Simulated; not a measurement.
# Au5Ba, PBE with spin-orbit coupling: a self-consistent calculation at fixed positions

Program: an electronic-structure code (development build), plane waves with its own PAW datasets. The cell matches entry 1510547 of the Crystallography Open Database, at 1.017 times its volume per atom.

## Input

Lengths are in Å, energies in eV and positions fractional. Keys for the starting density, mixing and convergence are left out.

```yaml
crystal:
  lattice:
    - [5.7227789, 0.0, 0.0]
    - [-2.86138945, 4.95606733, 0.0]
    - [0.0, 0.0, 4.56816551]
  atoms:
    - { symbol: Au, position: [0.3333, 0.6667, 0.0] }
    - { symbol: Au, position: [0.6666, 0.3333, 0.0] }
    - { symbol: Ba, position: [0.0, 0.0, 0.0] }
    - { symbol: Au, position: [0.5, 0.0, 0.5] }
    - { symbol: Au, position: [0.5, 0.5, 0.5] }
    - { symbol: Au, position: [0.0, 0.5, 0.5] }
kpoints:
  mp_grid: { grid: [4, 4, 4], shift: [0.0, 0.0, 0.5] }
magnetization:
  noncollinear: true
  spin_orbit: true
scf:
  occupations: { method: fermi_dirac }
hamiltonian:
  pseudopotentials: { kind: paw_fr }
  xc: pbe
basis:
  ecutwfc: 420
```

## Result

- Free energy: -71890.8969 eV per cell, -11981.8161 eV per atom (its zero depends on the PAW datasets)
- Energy extrapolated to zero smearing: -71890.8361 eV per cell
- Valence electrons: 105
- k-points at the start of the run: 14
- Spin: spinor wavefunctions, with every site's spin moment under 0.01 μB

Electrons near each atom are the smooth valence density's integral over a sphere (radii in Å: Au 1.40, Ba 1.40). The spheres may overlap, only waves up to 11 Å⁻¹ are summed, and the values aren't ionic charges.

| Atom | Electrons |
|---|---|
| Au 1 | 17.88 |
| Au 2 | 17.88 |
| Ba 3 | 7.39 |
| Au 4 | 17.86 |
| Au 5 | 17.86 |
| Au 6 | 17.86 |

Long-wave Fourier components of the smooth valence density, as its integral over the cell times exp(-iG·r), in electrons:

| h k l | d, Å | Re | Im |
|---|---|---|---|
| 1 0 0 | 4.956 | -25.1 | 0.00 |
| 1 -1 0 | 4.956 | -25.1 | 0.00 |
| 0 1 0 | 4.956 | -25.1 | 0.00 |
| 0 0 1 | 4.568 | -9.17 | 0.00 |
| 1 0 1 | 3.359 | 4.12 | 0.00 |
| 1 0 -1 | 3.359 | 4.12 | 0.00 |
| 1 -1 1 | 3.359 | 4.12 | 0.00 |
| 1 -1 -1 | 3.359 | 4.12 | 0.00 |
| 0 1 1 | 3.359 | 4.12 | 0.00 |
| 0 1 -1 | 3.359 | 4.12 | 0.00 |
| 2 -1 0 | 2.861 | 14.2 | 0.01 |
| 1 1 0 | 2.861 | 14.2 | 0.01 |
| 1 -2 0 | 2.861 | 14.2 | 0.01 |
| 2 0 0 | 2.478 | 21.3 | -0.01 |

This state isn't known to be the ground state.
